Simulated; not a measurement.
# CrTe6K2Eu, a composed functional: a self-consistent calculation at fixed positions

Program: an electronic-structure code (development build), plane waves with its own PAW datasets. The cell is a known structure type with other elements put in, at an estimated volume. It was generated, and needn't be a real material.

## Input

Lengths are in Å, energies in eV and positions fractional. Keys for the starting density, mixing and convergence are left out.

```yaml
crystal:
  lattice:
    - [0.0, 5.154044, 5.154044]
    - [5.154044, 0.0, 5.154044]
    - [5.154044, 5.154044, 0.0]
  atoms:
    - { symbol: Cr, position: [0.0, 0.0, 0.0] }
    - { symbol: Te, position: [0.7707, 0.2293, 0.2293] }
    - { symbol: Te, position: [0.2293, 0.7707, 0.2293] }
    - { symbol: Te, position: [0.2293, 0.7707, 0.7707] }
    - { symbol: Te, position: [0.7707, 0.2293, 0.7707] }
    - { symbol: Te, position: [0.2293, 0.2293, 0.7707] }
    - { symbol: Te, position: [0.7707, 0.7707, 0.2293] }
    - { symbol: K, position: [0.25, 0.25, 0.25] }
    - { symbol: K, position: [0.75, 0.75, 0.75] }
    - { symbol: Eu, position: [0.5, 0.5, 0.5] }
kpoints:
  mp_grid: { grid: [3, 3, 3], shift: [0.0, 0.0, 0.0] }
magnetization:
  spin_polarized: false
scf:
  occupations: { method: fermi_dirac }
  lower_state_search: "off"
hamiltonian:
  pseudopotentials: { kind: paw }
  xc: { exchange: pbe, correlation: none }
basis:
  ecutwfc: 420
```

## Result

- Free energy: -56463.5900 eV per cell, -5646.3590 eV per atom (its zero depends on the PAW datasets)
- Energy extrapolated to zero smearing: -56463.2252 eV per cell
- Valence electrons: 145
- k-points at the start of the run: 4
- Spin: not polarised

Electrons near each atom are the smooth valence density's integral over a sphere (radii in Å: Cr 1.40, Te 1.40, K 1.40, Eu 1.40). The spheres may overlap, only waves up to 11 Å⁻¹ are summed, and the values aren't ionic charges.

| Atom | Electrons |
|---|---|
| Cr 1 | 14.64 |
| Te 2 | 14.32 |
| Te 3 | 14.32 |
| Te 4 | 14.32 |
| Te 5 | 14.32 |
| Te 6 | 14.32 |
| Te 7 | 14.32 |
| K 8 | 7.84 |
| K 9 | 7.84 |
| Eu 10 | 15.13 |

Long-wave Fourier components of the smooth valence density, as its integral over the cell times exp(-iG·r), in electrons:

| h k l | d, Å | Re | Im |
|---|---|---|---|
| 0 0 1 | 5.951 | 8.75 | 0.00 |
| 0 1 0 | 5.951 | 8.75 | 0.00 |
| 1 0 0 | 5.951 | 8.75 | 0.00 |
| 1 1 1 | 5.951 | 8.75 | 0.00 |
| 0 1 1 | 5.154 | 38.5 | 0.00 |
| 1 0 1 | 5.154 | 38.5 | 0.00 |
| 1 1 0 | 5.154 | 38.5 | 0.00 |
| 1 2 1 | 3.644 | 13.0 | 0.00 |
| 2 1 1 | 3.644 | 13.0 | 0.00 |
| 0 1 -1 | 3.644 | 13.0 | 0.00 |
| 1 0 -1 | 3.644 | 13.0 | 0.00 |
| 1 1 2 | 3.644 | 13.0 | 0.00 |
| 1 -1 0 | 3.644 | 13.0 | 0.00 |
| 0 1 2 | 3.108 | -2.43 | 0.00 |

This state isn't known to be the ground state.
